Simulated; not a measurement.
# O8K3SrAs4, PBE: a self-consistent calculation at fixed positions

Program: an electronic-structure code (development build), plane waves with its own PAW datasets. The cell is a crystal's, with a point defect. It was generated, and needn't be a real material.

## Input

Lengths are in Å, energies in eV and positions fractional. Keys for the starting density, mixing and convergence are left out.

```yaml
crystal:
  lattice:
    - [7.121644, 0.013443, -0.02639]
    - [0.014061, 7.449941, 0.032332]
    - [-0.019898, 0.023305, 5.347049]
  atoms:
    - { symbol: O, position: [0.281069, 0.080223, 0.23132] }
    - { symbol: O, position: [0.701127, 0.936867, 0.794163] }
    - { symbol: O, position: [0.291552, 0.421216, 0.752229] }
    - { symbol: O, position: [0.733557, 0.554566, 0.268627] }
    - { symbol: K, position: [0.369736, 0.389224, 0.195652] }
    - { symbol: K, position: [0.627247, 0.603749, 0.778374] }
    - { symbol: Sr, position: [0.348055, 0.086967, 0.774179] }
    - { symbol: K, position: [0.639058, 0.900655, 0.284952] }
    - { symbol: O, position: [0.25617, 0.776207, 0.956889] }
    - { symbol: O, position: [0.745185, 0.218177, 0.516771] }
    - { symbol: O, position: [0.754346, 0.251475, 0.995361] }
    - { symbol: O, position: [0.230291, 0.754762, 0.470317] }
    - { symbol: As, position: [0.163859, 0.861979, 0.245482] }
    - { symbol: As, position: [0.844007, 0.11586, 0.734093] }
    - { symbol: As, position: [0.159683, 0.614605, 0.760894] }
    - { symbol: As, position: [0.852192, 0.359935, 0.243913] }
kpoints:
  mp_grid: { grid: [3, 3, 4], shift: [0.5, 0.5, 0.5] }
magnetization:
  spin_polarized: false
scf:
  occupations: { method: fermi_dirac }
  lower_state_search: "off"
hamiltonian:
  pseudopotentials: { kind: paw }
  xc: pbe
basis:
  ecutwfc: 420
```

## Result

- Free energy: -32121.4534 eV per cell, -2007.5908 eV per atom (its zero depends on the PAW datasets)
- Energy extrapolated to zero smearing: -32121.3907 eV per cell
- Valence electrons: 145
- k-points at the start of the run: 18
- Spin: not polarised

Electrons near each atom are the smooth valence density's integral over a sphere (radii in Å: O 0.95, K 1.40, Sr 1.40, As 1.40). The spheres may overlap, only waves up to 11 Å⁻¹ are summed, and the values aren't ionic charges.

| Atom | Electrons |
|---|---|
| O 1 | 5.69 |
| O 2 | 5.77 |
| O 3 | 5.76 |
| O 4 | 5.75 |
| K 5 | 7.95 |
| K 6 | 7.88 |
| Sr 7 | 8.03 |
| K 8 | 7.89 |
| O 9 | 5.87 |
| O 10 | 6.02 |
| O 11 | 5.86 |
| O 12 | 6.08 |
| As 13 | 16.27 |
| As 14 | 16.26 |
| As 15 | 15.30 |
| As 16 | 15.46 |

Long-wave Fourier components of the smooth valence density, as its integral over the cell times exp(-iG·r), in electrons:

| h k l | d, Å | Re | Im |
|---|---|---|---|
| 0 1 0 | 7.450 | 3.33 | -1.53 |
| 1 0 0 | 7.122 | 5.24 | -1.74 |
| 0 0 1 | 5.347 | 5.34 | 1.45 |
| 1 1 0 | 5.158 | 29.0 | 0.73 |
| 1 -1 0 | 5.138 | -30.7 | 1.85 |
| 0 1 1 | 4.362 | -3.29 | -0.69 |
| 0 1 -1 | 4.326 | -1.62 | -1.37 |
| 1 0 -1 | 4.291 | -3.22 | -2.30 |
| 1 0 1 | 4.261 | -2.15 | -5.78 |
| 1 -1 -1 | 3.726 | 32.2 | -4.36 |
| 0 2 0 | 3.725 | -0.20 | 0.92 |
| 1 1 1 | 3.713 | -29.5 | -0.39 |
| 1 1 -1 | 3.711 | 27.3 | -1.95 |
| 1 -1 1 | 3.684 | -28.0 | -0.70 |

This state isn't known to be the ground state.
